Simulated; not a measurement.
# Pb2Se2, r2SCANh: a self-consistent calculation at fixed positions

Program: an electronic-structure code (development build), plane waves with its own PAW datasets. The cell is strained, with displaced atoms. It was generated, and needn't be a real material.

## Input

Lengths are in Å, energies in eV and positions fractional. Keys for the starting density, mixing and convergence are left out.

```yaml
crystal:
  lattice:
    - [-3.026619, 6.043737, 3.048555]
    - [2.999152, 0.006846, 3.007396]
    - [3.013633, 3.019193, -0.007635]
  atoms:
    - { symbol: Pb, position: [0.000413, 0.995516, 0.016414] }
    - { symbol: Pb, position: [0.501008, 0.502413, 0.000959] }
    - { symbol: Se, position: [0.243635, 0.762729, 0.493254] }
    - { symbol: Se, position: [0.752883, 0.26231, 0.489832] }
kpoints:
  mp_grid: { grid: [2, 3, 3], shift: [0, 0, 0] }
magnetization:
  spin_polarized: false
scf:
  occupations: { method: gaussian, width: 0.0553 }
hamiltonian:
  pseudopotentials: { kind: paw }
  xc: r2scanh
basis:
  ecutwfc: 500
```

## Result

The hybrid ran on the mesh above. Its free energy and density were then corrected to a 3×5×5 mesh, by adding the change that an r2SCAN run showed between the two meshes.

- Free energy: -34797.8919 eV per cell, -8699.4730 eV per atom (its zero depends on the PAW datasets)
- Valence electrons: 60
- k-points at the start of the run: 10
- Spin: not polarised

Electrons near each atom are the smooth valence density's integral over a sphere (radii in Å: Pb 1.40, Se 1.40). The spheres may overlap, only waves up to 11 Å⁻¹ are summed, and the values aren't ionic charges.

| Atom | Electrons |
|---|---|
| Pb 1 | 11.88 |
| Pb 2 | 11.86 |
| Se 3 | 15.06 |
| Se 4 | 15.06 |

Long-wave Fourier components of the smooth valence density, as its integral over the cell times exp(-iG·r), in electrons:

| h k l | d, Å | Re | Im |
|---|---|---|---|
| 1 0 0 | 7.000 | 0.87 | 0.05 |
| 1 0 1 | 3.640 | -0.49 | -0.84 |
| 0 1 0 | 3.629 | 0.03 | 0.37 |
| 0 1 1 | 3.628 | -0.31 | -0.46 |
| 2 0 0 | 3.500 | -6.76 | -0.67 |
| 0 0 1 | 3.491 | -6.80 | -2.20 |
| 1 1 1 | 3.479 | -6.82 | -0.55 |
| 1 -1 0 | 3.469 | -6.69 | -2.31 |
| 1 1 0 | 3.021 | 36.9 | -1.47 |
| 2 0 1 | 3.019 | 36.9 | 0.72 |
| 1 -1 -1 | 3.013 | 36.9 | 1.45 |
| 1 0 -1 | 2.780 | -0.85 | 0.73 |
| 2 1 1 | 2.773 | -0.96 | -0.31 |
| 2 -1 0 | 2.762 | -1.21 | -0.37 |

This state isn't known to be the ground state.
